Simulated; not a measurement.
# Tb3Mn3SiGa2, PBE: a self-consistent calculation at fixed positions

Program: an electronic-structure code (development build), plane waves with its own PAW datasets. The cell matches entry 1532926 of the Crystallography Open Database, at 1.034 times its volume per atom.

## Input

Lengths are in Å, energies in eV and positions fractional. Keys for the starting density, mixing and convergence are left out.

```yaml
crystal:
  lattice:
    - [7.067587, 0.0, 0.0]
    - [-3.533794, 6.120712, 0.0]
    - [0.0, 0.0, 4.32144]
  atoms:
    - { symbol: Tb, position: [0.564, 0.0, 0.5] }
    - { symbol: Tb, position: [0.436, 0.436, 0.5] }
    - { symbol: Tb, position: [1.0, 0.564, 0.5] }
    - { symbol: Mn, position: [0.244, 0.0, 0.0] }
    - { symbol: Mn, position: [0.756, 0.756, 0.0] }
    - { symbol: Mn, position: [0.0, 0.244, 0.0] }
    - { symbol: Si, position: [0.0, 0.0, 0.5] }
    - { symbol: Ga, position: [0.3333, 0.6667, 0.0] }
    - { symbol: Ga, position: [0.6667, 0.3333, 0.0] }
kpoints:
  mp_grid: { grid: [3, 3, 4], shift: [0.0, 0.0, 0.5] }
magnetization:
  spin_polarized: false
scf:
  occupations: { method: fermi_dirac }
  lower_state_search: "off"
hamiltonian:
  pseudopotentials: { kind: paw }
  xc: pbe
basis:
  ecutwfc: 420
```

## Result

- Free energy: -49713.6602 eV per cell, -5523.7400 eV per atom (its zero depends on the PAW datasets)
- Energy extrapolated to zero smearing: -49712.3390 eV per cell
- Valence electrons: 132
- k-points at the start of the run: 8
- Spin: not polarised

Electrons near each atom are the smooth valence density's integral over a sphere (radii in Å: Tb 1.40, Mn 1.40, Si 1.40, Ga 1.40). The spheres may overlap, only waves up to 11 Å⁻¹ are summed, and the values aren't ionic charges.

| Atom | Electrons |
|---|---|
| Tb 1 | 16.88 |
| Tb 2 | 16.88 |
| Tb 3 | 16.88 |
| Mn 4 | 14.15 |
| Mn 5 | 14.15 |
| Mn 6 | 14.15 |
| Si 7 | 3.10 |
| Ga 8 | 12.17 |
| Ga 9 | 12.17 |

Long-wave Fourier components of the smooth valence density, as its integral over the cell times exp(-iG·r), in electrons:

| h k l | d, Å | Re | Im |
|---|---|---|---|
| 1 0 0 | 6.121 | -8.00 | 0.00 |
| 0 1 0 | 6.121 | -8.00 | 0.00 |
| 1 -1 0 | 6.121 | -8.01 | 0.00 |
| 0 0 1 | 4.321 | 13.0 | 0.00 |
| 1 1 0 | 3.534 | -4.11 | -2.34 |
| 2 -1 0 | 3.534 | -4.11 | 2.34 |
| 1 -2 0 | 3.534 | -4.11 | -2.34 |
| 1 0 1 | 3.530 | 11.7 | 0.00 |
| 1 0 -1 | 3.530 | 11.7 | 0.00 |
| 0 1 1 | 3.530 | 11.7 | 0.00 |
| 0 1 -1 | 3.530 | 11.7 | 0.00 |
| 1 -1 1 | 3.530 | 11.7 | 0.00 |
| 1 -1 -1 | 3.530 | 11.7 | 0.00 |
| 2 0 0 | 3.060 | 9.65 | 0.00 |

This state isn't known to be the ground state.
